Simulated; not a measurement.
# Th2S2O2, r2SCAN: a self-consistent calculation at fixed positions

Program: an electronic-structure code (development build), plane waves with its own PAW datasets. The cell is strained, with displaced atoms. It was generated, and needn't be a real material.

## Input

Lengths are in Å, energies in eV and positions fractional. Keys for the starting density, mixing and convergence are left out.

```yaml
crystal:
  lattice:
    - [3.947323, -0.045824, 0.035269]
    - [-0.045824, 3.990266, -0.029043]
    - [0.060119, -0.049507, 6.719357]
  atoms:
    - { symbol: Th, position: [0.240591, 0.268757, 0.201254] }
    - { symbol: Th, position: [0.744164, 0.757898, 0.815511] }
    - { symbol: S, position: [0.230097, 0.267244, 0.649549] }
    - { symbol: S, position: [0.73765, 0.72896, 0.375208] }
    - { symbol: O, position: [0.730997, 0.244338, 0.010804] }
    - { symbol: O, position: [0.26691, 0.746336, 0.003071] }
kpoints:
  mp_grid: { grid: [5, 5, 3], shift: [0.0, 0.0, 0.0] }
magnetization:
  spin_polarized: false
scf:
  occupations: { method: tetrahedron }
  lower_state_search: "off"
hamiltonian:
  pseudopotentials: { kind: paw }
  xc: r2scan
basis:
  ecutwfc: 500
```

## Result

- Free energy: -29452.5857 eV per cell, -4908.7643 eV per atom (its zero depends on the PAW datasets)
- Valence electrons: 48
- k-points at the start of the run: 38
- Spin: not polarised

Electrons near each atom are the smooth valence density's integral over a sphere (radii in Å: Th 1.40, S 1.32, O 0.95). The spheres may overlap, only waves up to 11 Å⁻¹ are summed, and the values aren't ionic charges.

| Atom | Electrons |
|---|---|
| Th 1 | 8.54 |
| Th 2 | 8.56 |
| S 3 | 5.46 |
| S 4 | 5.45 |
| O 5 | 5.82 |
| O 6 | 5.83 |

Long-wave Fourier components of the smooth valence density, as its integral over the cell times exp(-iG·r), in electrons:

| h k l | d, Å | Re | Im |
|---|---|---|---|
| 0 0 1 | 6.718 | 11.1 | -0.30 |
| 0 1 0 | 3.989 | -1.30 | 0.03 |
| 1 0 0 | 3.946 | -0.85 | 0.02 |
| 0 1 -1 | 3.452 | 4.85 | -0.67 |
| 1 0 1 | 3.429 | -4.99 | 0.21 |
| 0 1 1 | 3.409 | -3.73 | 0.90 |
| 1 0 -1 | 3.377 | 2.55 | -0.08 |
| 0 0 2 | 3.359 | 1.59 | 0.06 |
| 1 -1 0 | 2.838 | 2.86 | 1.53 |
| 1 1 0 | 2.774 | -2.51 | 0.01 |
| 1 -1 1 | 2.636 | -9.15 | 0.71 |
| 1 -1 -1 | 2.593 | -8.55 | -0.20 |
| 0 1 -2 | 2.588 | 8.15 | 0.80 |
| 1 0 2 | 2.580 | -8.08 | 0.45 |

This state isn't known to be the ground state.
